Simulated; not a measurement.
# SbS4Na3, r2SCAN: a self-consistent calculation at fixed positions

Program: an electronic-structure code (development build), plane waves with its own PAW datasets. The cell is a known structure type with other elements put in, at an estimated volume. It was generated, and needn't be a real material.

## Input

Lengths are in Å, energies in eV and positions fractional. Keys for the starting density, mixing and convergence are left out.

```yaml
crystal:
  lattice:
    - [-3.670379, 3.670379, 3.670379]
    - [3.670379, -3.670379, 3.670379]
    - [3.670379, 3.670379, -3.670379]
  atoms:
    - { symbol: Sb, position: [0.0, 0.0, 0.0] }
    - { symbol: S, position: [0.3804, 0.3804, 0.3804] }
    - { symbol: S, position: [0.6196, 0.0, 0.0] }
    - { symbol: S, position: [0.0, 0.0, 0.6196] }
    - { symbol: S, position: [0.0, 0.6196, 0.0] }
    - { symbol: Na, position: [0.0, 0.5, 0.5] }
    - { symbol: Na, position: [0.5, 0.0, 0.5] }
    - { symbol: Na, position: [0.5, 0.5, 0.0] }
kpoints:
  mp_grid: { grid: [4, 4, 4], shift: [0.0, 0.0, 0.0] }
magnetization:
  spin_polarized: false
scf:
  occupations: { method: fermi_dirac }
  lower_state_search: "off"
hamiltonian:
  pseudopotentials: { kind: paw }
  xc: r2scan
basis:
  ecutwfc: 500
```

## Result

- Free energy: -14595.5302 eV per cell, -1824.4413 eV per atom (its zero depends on the PAW datasets)
- Energy extrapolated to zero smearing: -14595.5302 eV per cell
- Valence electrons: 66
- k-points at the start of the run: 8
- Spin: not polarised

Electrons near each atom are the smooth valence density's integral over a sphere (radii in Å: Sb 1.40, S 1.32, Na 1.40). The spheres may overlap, only waves up to 11 Å⁻¹ are summed, and the values aren't ionic charges.

| Atom | Electrons |
|---|---|
| Sb 1 | 13.13 |
| S 2 | 5.27 |
| S 3 | 5.27 |
| S 4 | 5.27 |
| S 5 | 5.27 |
| Na 6 | 8.17 |
| Na 7 | 8.17 |
| Na 8 | 8.17 |

Long-wave Fourier components of the smooth valence density, as its integral over the cell times exp(-iG·r), in electrons:

| h k l | d, Å | Re | Im |
|---|---|---|---|
| 0 0 1 | 5.191 | 6.67 | 0.00 |
| 0 1 0 | 5.191 | 6.67 | 0.00 |
| 0 1 -1 | 5.191 | 6.67 | 0.00 |
| 1 0 0 | 5.191 | 6.67 | 0.00 |
| 1 0 -1 | 5.191 | 6.67 | 0.00 |
| 1 -1 0 | 5.191 | 6.67 | 0.00 |
| 1 1 -1 | 3.670 | 21.2 | 0.00 |
| 1 -1 1 | 3.670 | 21.2 | 0.00 |
| 1 -1 -1 | 3.670 | 21.2 | 0.00 |
| 0 1 1 | 2.997 | 1.02 | 6.40 |
| 0 1 -2 | 2.997 | 1.02 | 6.40 |
| 0 2 -1 | 2.997 | 1.02 | -6.40 |
| 1 0 1 | 2.997 | 1.02 | 6.40 |
| 1 0 -2 | 2.997 | 1.02 | 6.40 |

This state isn't known to be the ground state.
